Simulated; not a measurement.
# Cu2Si2Ho2, PBE: a self-consistent calculation at fixed positions

Program: an electronic-structure code (development build), plane waves with its own PAW datasets. The cell is strained, with displaced atoms. It was generated, and needn't be a real material.

## Input

Lengths are in Å, energies in eV and positions fractional. Keys for the starting density, mixing and convergence are left out.

```yaml
crystal:
  lattice:
    - [4.215937, 0.088437, 0.029309]
    - [-2.031379, 3.521563, 0.000556]
    - [0.052107, 0.031225, 7.608057]
  atoms:
    - { symbol: Cu, position: [0.328459, 0.672049, 0.259017] }
    - { symbol: Cu, position: [0.695575, 0.350824, 0.754349] }
    - { symbol: Si, position: [0.268026, 0.664963, 0.756253] }
    - { symbol: Si, position: [0.657665, 0.314295, 0.232006] }
    - { symbol: Ho, position: [0.967938, 0.013285, 0.992369] }
    - { symbol: Ho, position: [0.006218, 0.037519, 0.497176] }
kpoints:
  mp_grid: { grid: [5, 5, 3], shift: [0.0, 0.5, 0.5] }
magnetization:
  spin_polarized: false
scf:
  occupations: { method: fermi_dirac }
  lower_state_search: "off"
hamiltonian:
  pseudopotentials: { kind: paw }
  xc: pbe
basis:
  ecutwfc: 420
```

## Result

- Free energy: -37158.7503 eV per cell, -6193.1251 eV per atom (its zero depends on the PAW datasets)
- Energy extrapolated to zero smearing: -37158.0554 eV per cell
- Valence electrons: 88
- k-points at the start of the run: 38
- Spin: not polarised

Electrons near each atom are the smooth valence density's integral over a sphere (radii in Å: Cu 1.40, Si 1.40, Ho 1.40). The spheres may overlap, only waves up to 11 Å⁻¹ are summed, and the values aren't ionic charges.

| Atom | Electrons |
|---|---|
| Cu 1 | 18.71 |
| Cu 2 | 18.80 |
| Si 3 | 3.58 |
| Si 4 | 3.44 |
| Ho 5 | 18.99 |
| Ho 6 | 18.91 |

Long-wave Fourier components of the smooth valence density, as its integral over the cell times exp(-iG·r), in electrons:

| h k l | d, Å | Re | Im |
|---|---|---|---|
| 0 0 1 | 7.607 | -0.03 | 0.62 |
| 0 0 2 | 3.804 | -4.33 | 4.46 |
| 1 0 0 | 3.696 | 16.5 | 3.16 |
| 0 1 0 | 3.563 | 11.6 | -3.70 |
| 1 -1 0 | 3.561 | 9.51 | 6.89 |
| 1 0 1 | 3.345 | -25.3 | 7.93 |
| 1 0 -1 | 3.304 | 25.1 | 1.52 |
| 0 1 1 | 3.237 | 23.4 | -0.64 |
| 1 -1 1 | 3.235 | 22.7 | 0.02 |
| 0 1 -1 | 3.217 | -22.5 | 2.53 |
| 1 -1 -1 | 3.216 | -23.1 | 0.11 |
| 1 0 2 | 2.672 | 36.7 | 1.92 |
| 1 0 -2 | 2.630 | 35.0 | 0.50 |
| 0 1 2 | 2.611 | 38.2 | -4.35 |

This state isn't known to be the ground state.
